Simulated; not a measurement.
# Ge4Cu2, a composed functional: a self-consistent calculation at fixed positions

Program: an electronic-structure code (development build), plane waves with its own PAW datasets. The cell is a known structure type with other elements put in, at an estimated volume. It was generated, and needn't be a real material.

## Input

Lengths are in Å, energies in eV and positions fractional. Keys for the starting density, mixing and convergence are left out.

```yaml
crystal:
  lattice:
    - [1.4763902, 2.55718231, 0.0]
    - [-1.4763902, 2.55718231, 0.0]
    - [0.0, 0.0, 11.58481692]
  atoms:
    - { symbol: Ge, position: [0.3333, 0.3334, 0.625] }
    - { symbol: Ge, position: [0.6666, 0.6667, 0.125] }
    - { symbol: Ge, position: [0.3333, 0.3334, 0.875] }
    - { symbol: Ge, position: [0.6667, 0.6667, 0.375] }
    - { symbol: Cu, position: [0.3333, 0.3334, 0.25], spin: 1.0 }
    - { symbol: Cu, position: [0.6666, 0.6667, 0.75], spin: 1.0 }
kpoints:
  mp_grid: { grid: [4, 4, 1], shift: [0, 0, 0] }
magnetization:
  spin_polarized: true
scf:
  occupations: { method: fermi_dirac }
hamiltonian:
  pseudopotentials: { kind: paw }
  xc: { exchange: pbesol, correlation: pbesol, exx: { coeff: 0.439 } }
basis:
  ecutwfc: 420
```

## Result

The hybrid ran on the mesh above. Its free energy and density were then corrected to a 7×7×2 mesh, by adding the change that a PBEsol run showed between the two meshes.

- Free energy: -30308.4182 eV per cell, -5051.4030 eV per atom (its zero depends on the PAW datasets)
- Valence electrons: 94
- k-points at the start of the run: 10
- Spin: collinear
- Total spin moment of the cell: about 0.1 μB

Electrons near each atom are the smooth valence density's integral over a sphere (radii in Å: Ge 1.40, Cu 1.40). The spheres may overlap, only waves up to 11 Å⁻¹ are summed, and the values aren't ionic charges. The spin moments are the program's own, from other spheres that don't overlap.

| Atom | Electrons | Spin moment, μB |
|---|---|---|
| Ge 1 | 13.18 | 0.01 |
| Ge 2 | 13.18 | 0.01 |
| Ge 3 | 13.18 | 0.01 |
| Ge 4 | 13.18 | 0.01 |
| Cu 5 | 19.70 | 0.01 |
| Cu 6 | 19.70 | 0.01 |

Long-wave Fourier components of the smooth valence density, as its integral over the cell times exp(-iG·r), in electrons:

| h k l | d, Å | Re | Im |
|---|---|---|---|
| 0 0 2 | 5.792 | -35.0 | 0.00 |
| 0 0 4 | 2.896 | -8.82 | 0.00 |
| 0 1 0 | 2.557 | -31.1 | 0.01 |
| 1 0 0 | 2.557 | -31.1 | -0.01 |
| 1 1 0 | 2.557 | -31.0 | 0.00 |
| 0 1 1 | 2.497 | -2.00 | 0.00 |
| 0 1 -1 | 2.497 | 2.00 | 0.00 |
| 1 0 1 | 2.497 | -2.00 | -0.01 |
| 1 0 -1 | 2.497 | 2.00 | 0.00 |
| 1 1 1 | 2.497 | 2.03 | 0.00 |
| 1 1 -1 | 2.497 | -2.03 | -0.01 |
| 0 1 2 | 2.339 | 12.8 | 0.00 |
| 0 1 -2 | 2.339 | 12.8 | 0.00 |
| 1 0 2 | 2.339 | 12.8 | 0.01 |

This state isn't known to be the ground state.
